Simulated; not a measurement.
# La2Br4, r2SCAN: a self-consistent calculation at fixed positions

Program: an electronic-structure code (development build), plane waves with its own PAW datasets. The cell is strained, with displaced atoms. It was generated, and needn't be a real material.

## Input

Lengths are in Å, energies in eV and positions fractional. Keys for the starting density, mixing and convergence are left out.

```yaml
crystal:
  lattice:
    - [2.063885, 3.519276, 0.002434]
    - [-2.058858, 3.516374, 0.011171]
    - [-0.029629, 0.026638, 13.791967]
  atoms:
    - { symbol: La, position: [0.906944, 0.057907, 0.253294] }
    - { symbol: La, position: [0.995555, 0.969798, 0.741784] }
    - { symbol: Br, position: [0.406575, 0.28015, 0.407341] }
    - { symbol: Br, position: [0.710735, 0.693295, 0.898678] }
    - { symbol: Br, position: [0.371784, 0.405854, 0.087134] }
    - { symbol: Br, position: [0.716563, 0.717342, 0.586846] }
kpoints:
  mp_grid: { grid: [5, 5, 2], shift: [0.5, 0.0, 0.0] }
magnetization:
  spin_polarized: false
scf:
  occupations: { method: fermi_dirac, width: 0.0116 }
  lower_state_search: "off"
hamiltonian:
  pseudopotentials: { kind: paw }
  xc: r2scan
basis:
  ecutwfc: 500
```

## Result

- Free energy: -23711.3079 eV per cell, -3951.8847 eV per atom (its zero depends on the PAW datasets)
- Energy extrapolated to zero smearing: -23711.3054 eV per cell
- Valence electrons: 50
- k-points at the start of the run: 26
- Spin: not polarised

Electrons near each atom are the smooth valence density's integral over a sphere (radii in Å: La 1.40, Br 1.40). The spheres may overlap, only waves up to 11 Å⁻¹ are summed, and the values aren't ionic charges.

| Atom | Electrons |
|---|---|
| La 1 | 8.14 |
| La 2 | 8.13 |
| Br 3 | 6.13 |
| Br 4 | 6.09 |
| Br 5 | 6.07 |
| Br 6 | 6.12 |

Long-wave Fourier components of the smooth valence density, as its integral over the cell times exp(-iG·r), in electrons:

| h k l | d, Å | Re | Im |
|---|---|---|---|
| 0 0 1 | 13.792 | -0.94 | 0.27 |
| 0 0 2 | 6.896 | -7.65 | 0.03 |
| 0 0 3 | 4.597 | 0.69 | -0.16 |
| 1 0 0 | 3.559 | 1.83 | 5.59 |
| 0 1 0 | 3.555 | 3.72 | 0.58 |
| 1 1 0 | 3.518 | 2.48 | 5.72 |
| 0 0 4 | 3.448 | -0.08 | -0.72 |
| 1 0 -1 | 3.448 | 3.70 | -3.69 |
| 0 1 1 | 3.447 | -12.2 | 1.96 |
| 1 0 1 | 3.445 | -3.73 | 2.02 |
| 0 1 -1 | 3.438 | 6.77 | -0.13 |
| 1 1 1 | 3.412 | 7.24 | -3.20 |
| 1 1 -1 | 3.405 | -3.73 | 2.75 |
| 0 1 2 | 3.167 | -8.77 | 2.00 |

This state isn't known to be the ground state.
